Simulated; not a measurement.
# P4Fe4O12, PBE +U: a self-consistent calculation at fixed positions

Program: an electronic-structure code (development build), plane waves with its own PAW datasets. The cell is a known structure type with other elements put in, at an estimated volume. It was generated, and needn't be a real material.

## Input

Lengths are in Å, energies in eV and positions fractional. Keys for the starting density, mixing and convergence are left out.

```yaml
crystal:
  lattice:
    - [2.58112565, 1.49021579, 4.28477494]
    - [-2.58112565, 4.47063937, 0.0]
    - [2.58112565, 7.45106296, -4.28477494]
  atoms:
    - { symbol: P, position: [0.0, 0.0, 0.0] }
    - { symbol: P, position: [0.5, 0.0, 0.5] }
    - { symbol: P, position: [0.0, 0.5, 0.5] }
    - { symbol: P, position: [0.5, 0.5, 0.0] }
    - { symbol: Fe, position: [0.44364, 0.22182, 0.77818], spin: 4.0 }
    - { symbol: Fe, position: [0.94364, 0.22182, 0.27818], spin: 4.0 }
    - { symbol: Fe, position: [0.44364, 0.72182, 0.27818], spin: -4.0 }
    - { symbol: Fe, position: [0.94364, 0.72182, 0.77818], spin: -4.0 }
    - { symbol: O, position: [0.13153, 0.52234, 0.27061] }
    - { symbol: O, position: [0.63153, 0.52234, 0.77061] }
    - { symbol: O, position: [0.39868, 0.40214, 0.53776] }
    - { symbol: O, position: [0.89868, 0.40214, 0.03776] }
    - { symbol: O, position: [0.19163, 0.93644, 0.33071] }
    - { symbol: O, position: [0.69163, 0.93644, 0.83071] }
    - { symbol: O, position: [0.39868, 0.02234, 0.03776] }
    - { symbol: O, position: [0.89868, 0.02234, 0.53776] }
    - { symbol: O, position: [0.19163, 0.90214, 0.83071] }
    - { symbol: O, position: [0.69163, 0.90214, 0.33071] }
    - { symbol: O, position: [0.13153, 0.43644, 0.77061] }
    - { symbol: O, position: [0.63153, 0.43644, 0.27061] }
kpoints:
  mp_grid: { grid: [4, 4, 3], shift: [0.0, 0.0, 0.0] }
magnetization:
  spin_polarized: true
scf:
  occupations: { method: fermi_dirac }
hamiltonian:
  pseudopotentials: { kind: paw }
  xc: pbe
  hubbard:
    projectors: all-electron-ortho-atomic
    sites: [{ species: Fe, l: d, u_eff: 3.58 }]
basis:
  ecutwfc: 420
```

## Result

- Free energy: -27728.4681 eV per cell, -1386.4234 eV per atom (its zero depends on the PAW datasets)
- Energy extrapolated to zero smearing: -27728.4660 eV per cell
- Valence electrons: 156
- k-points at the start of the run: 26
- Spin: collinear
- Total spin moment of the cell: about 0.0 μB

Electrons near each atom are the smooth valence density's integral over a sphere (radii in Å: P 1.39, Fe 1.40, O 0.95). The spheres may overlap, only waves up to 11 Å⁻¹ are summed, and the values aren't ionic charges. The spin moments are the program's own, from other spheres that don't overlap.

| Atom | Electrons | Spin moment, μB |
|---|---|---|
| P 1 | 4.08 | 0.00 |
| P 2 | 4.08 | 0.00 |
| P 3 | 4.08 | 0.00 |
| P 4 | 4.08 | 0.00 |
| Fe 5 | 17.28 | 3.53 |
| Fe 6 | 17.28 | 3.53 |
| Fe 7 | 17.28 | -3.53 |
| Fe 8 | 17.28 | -3.53 |
| O 9 | 5.73 | 0.03 |
| O 10 | 5.73 | 0.03 |
| O 11 | 5.73 | 0.03 |
| O 12 | 5.73 | 0.03 |
| O 13 | 5.73 | 0.03 |
| O 14 | 5.73 | 0.03 |
| O 15 | 5.73 | -0.03 |
| O 16 | 5.73 | -0.03 |
| O 17 | 5.73 | -0.03 |
| O 18 | 5.73 | -0.03 |
| O 19 | 5.73 | -0.03 |
| O 20 | 5.73 | -0.03 |

Long-wave Fourier components of the smooth valence density, as its integral over the cell times exp(-iG·r), in electrons:

| h k l | d, Å | Re | Im |
|---|---|---|---|
| 1 1 1 | 3.670 | -49.4 | -29.9 |
| 0 0 2 | 3.670 | -49.4 | 29.9 |
| 1 -1 -1 | 3.670 | -49.4 | -29.9 |
| 2 0 0 | 2.609 | 27.1 | 15.8 |
| 1 1 -1 | 2.609 | 27.1 | 15.8 |
| 1 -1 -3 | 2.609 | 27.1 | 15.8 |
| 1 -1 1 | 2.581 | 27.4 | 0.00 |
| 1 1 3 | 2.581 | 27.4 | 0.00 |
| 0 2 2 | 2.581 | 27.4 | 0.00 |
| 2 1 2 | 2.211 | 15.0 | -12.4 |
| 1 2 1 | 2.211 | -15.0 | 12.4 |
| 0 1 -2 | 2.211 | 15.0 | -12.4 |
| 2 -1 0 | 2.211 | -15.0 | 12.4 |
| 0 1 4 | 2.211 | -15.0 | -12.4 |

This state isn't known to be the ground state.
